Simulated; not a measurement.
# Sn2Na2N2GdO4BrTl2, r2SCAN: a self-consistent calculation at fixed positions

Program: an electronic-structure code (development build), plane waves with its own PAW datasets. The cell is a stack of two films. It was generated, and needn't be a real material.

## Input

Lengths are in Å, energies in eV and positions fractional. Keys for the starting density, mixing and convergence are left out.

```yaml
crystal:
  lattice:
    - [9.817604, 0.06942, 0.222001]
    - [-0.024957, -3.746558, 0.022936]
    - [0.156593, -0.045002, 7.01896]
  atoms:
    - { symbol: Sn, position: [0.655057, 0.08135, 0.343686] }
    - { symbol: Sn, position: [0.153737, 0.100352, 0.347153] }
    - { symbol: Na, position: [0.897621, 0.072003, 0.056413] }
    - { symbol: Na, position: [0.405464, 0.567504, 0.210936] }
    - { symbol: "N", position: [0.748295, 0.567285, 0.206557] }
    - { symbol: "N", position: [0.252767, 0.080363, 0.07384] }
    - { symbol: Gd, position: [0.903203, 0.668042, 0.592328] }
    - { symbol: O, position: [0.75455, 0.678975, 0.843901] }
    - { symbol: O, position: [0.753107, 0.173677, 0.583537] }
    - { symbol: O, position: [0.056236, 0.670428, 0.857796] }
    - { symbol: O, position: [0.063015, 0.157904, 0.596108] }
    - { symbol: Br, position: [0.411029, 0.65907, 0.590578] }
    - { symbol: Tl, position: [0.637468, 0.155659, 0.856712] }
    - { symbol: Tl, position: [0.179234, 0.151199, 0.865957] }
kpoints:
  mp_grid: { grid: [2, 5, 3], shift: [0.0, 0.5, 0.5] }
magnetization:
  spin_polarized: false
scf:
  occupations: { method: cold, width: 0.0343 }
hamiltonian:
  pseudopotentials: { kind: paw }
  xc: r2scan
basis:
  ecutwfc: 500
```

## Result

- Free energy: -53141.6141 eV per cell, -3795.8296 eV per atom (its zero depends on the PAW datasets)
- Energy extrapolated to zero smearing: -53141.6131 eV per cell
- Valence electrons: 131
- k-points at the start of the run: 16
- Spin: not polarised

Electrons near each atom are the smooth valence density's integral over a sphere (radii in Å: Sn 1.40, Na 1.40, N 1.02, Gd 1.40, O 0.95, Br 1.40, Tl 1.40). The spheres may overlap, only waves up to 11 Å⁻¹ are summed, and the values aren't ionic charges.

| Atom | Electrons |
|---|---|
| Sn 1 | 12.31 |
| Sn 2 | 12.38 |
| Na 3 | 8.29 |
| Na 4 | 8.31 |
| N 5 | 4.56 |
| N 6 | 5.15 |
| Gd 7 | 15.84 |
| O 8 | 5.65 |
| O 9 | 5.77 |
| O 10 | 5.63 |
| O 11 | 5.74 |
| Br 12 | 6.06 |
| Tl 13 | 11.36 |
| Tl 14 | 12.04 |

Long-wave Fourier components of the smooth valence density, as its integral over the cell times exp(-iG·r), in electrons:

| h k l | d, Å | Re | Im |
|---|---|---|---|
| 1 0 0 | 9.809 | 16.6 | 12.4 |
| 0 0 1 | 7.013 | -5.06 | 6.74 |
| 1 0 1 | 5.831 | -11.7 | 7.28 |
| 1 0 -1 | 5.587 | 2.83 | -20.3 |
| 2 0 0 | 4.905 | -15.3 | -12.4 |
| 2 0 1 | 4.107 | -5.79 | 1.21 |
| 2 0 -1 | 3.937 | -8.27 | -8.46 |
| 0 1 0 | 3.746 | 17.4 | -9.81 |
| 1 -1 0 | 3.516 | 12.0 | -4.69 |
| 0 0 2 | 3.507 | -3.54 | 5.83 |
| 1 1 0 | 3.483 | 0.26 | 0.44 |
| 1 0 2 | 3.350 | 18.3 | -5.57 |
| 0 1 1 | 3.322 | -2.16 | -9.50 |
| 0 1 -1 | 3.287 | 8.46 | 0.17 |

This state isn't known to be the ground state.
